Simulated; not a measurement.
# Pd4Mn4, r2SCAN: a self-consistent calculation at fixed positions

Program: an electronic-structure code (development build), plane waves with its own PAW datasets. The cell is strained, with displaced atoms. It was generated, and needn't be a real material.

## Input

Lengths are in Å, energies in eV and positions fractional. Keys for the starting density, mixing and convergence are left out.

```yaml
crystal:
  lattice:
    - [5.389027, -0.001377, -0.000693]
    - [-0.001377, 5.388504, 0.001652]
    - [-0.000347, 0.000826, 2.695238]
  atoms:
    - { symbol: Pd, position: [0.225134, 0.247142, 0.569084] }
    - { symbol: Pd, position: [0.263414, 0.756985, 0.539184] }
    - { symbol: Pd, position: [0.70818, 0.250447, 0.550461] }
    - { symbol: Pd, position: [0.766189, 0.740058, 0.509298] }
    - { symbol: Mn, position: [0.017392, 0.979698, 0.072242] }
    - { symbol: Mn, position: [0.983376, 0.493117, 0.974285] }
    - { symbol: Mn, position: [0.486207, 0.014583, 0.046719] }
    - { symbol: Mn, position: [0.450733, 0.497575, 0.023163] }
kpoints:
  mp_grid: { grid: [4, 4, 7], shift: [0.5, 0.5, 0.0] }
magnetization:
  spin_polarized: false
scf:
  occupations: { method: methfessel_paxton, width: 0.0105 }
  lower_state_search: "off"
hamiltonian:
  pseudopotentials: { kind: paw }
  xc: r2scan
basis:
  ecutwfc: 500
```

## Result

- Free energy: -43542.2965 eV per cell, -5442.7871 eV per atom (its zero depends on the PAW datasets)
- Energy extrapolated to zero smearing: -43542.2965 eV per cell
- Valence electrons: 132
- k-points at the start of the run: 56
- Spin: not polarised

Electrons near each atom are the smooth valence density's integral over a sphere (radii in Å: Pd 1.40, Mn 1.40). The spheres may overlap, only waves up to 11 Å⁻¹ are summed, and the values aren't ionic charges.

| Atom | Electrons |
|---|---|
| Pd 1 | 18.82 |
| Pd 2 | 18.82 |
| Pd 3 | 18.48 |
| Pd 4 | 18.44 |
| Mn 5 | 16.21 |
| Mn 6 | 16.23 |
| Mn 7 | 16.31 |
| Mn 8 | 16.34 |

Long-wave Fourier components of the smooth valence density, as the integral over the cell of the density times exp(-iG·r), in electrons:

| h k l | d, Å | Re | Im |
|---|---|---|---|
| 1 0 0 | 5.389 | -0.82 | -5.61 |
| 0 1 0 | 5.388 | -0.20 | -0.35 |
| 1 -1 0 | 3.811 | -0.45 | -5.56 |
| 1 1 0 | 3.809 | -0.85 | 2.26 |
| 0 0 1 | 2.695 | -3.17 | 4.04 |
| 2 0 0 | 2.695 | -3.49 | 2.61 |
| 0 2 0 | 2.694 | -3.78 | 1.12 |
| 0 1 1 | 2.411 | 3.28 | -7.77 |
| 1 0 -1 | 2.411 | -1.02 | -4.97 |
| 2 -1 0 | 2.410 | 12.1 | -5.94 |
| 1 -2 0 | 2.410 | -0.72 | -7.41 |
| 1 0 1 | 2.410 | 2.24 | -2.84 |
| 0 1 -1 | 2.410 | -5.49 | 5.17 |
| 2 1 0 | 2.409 | -9.17 | -9.07 |

This state isn't known to be the ground state. Spin polarisation was switched off, and a magnetic state may lie much lower.
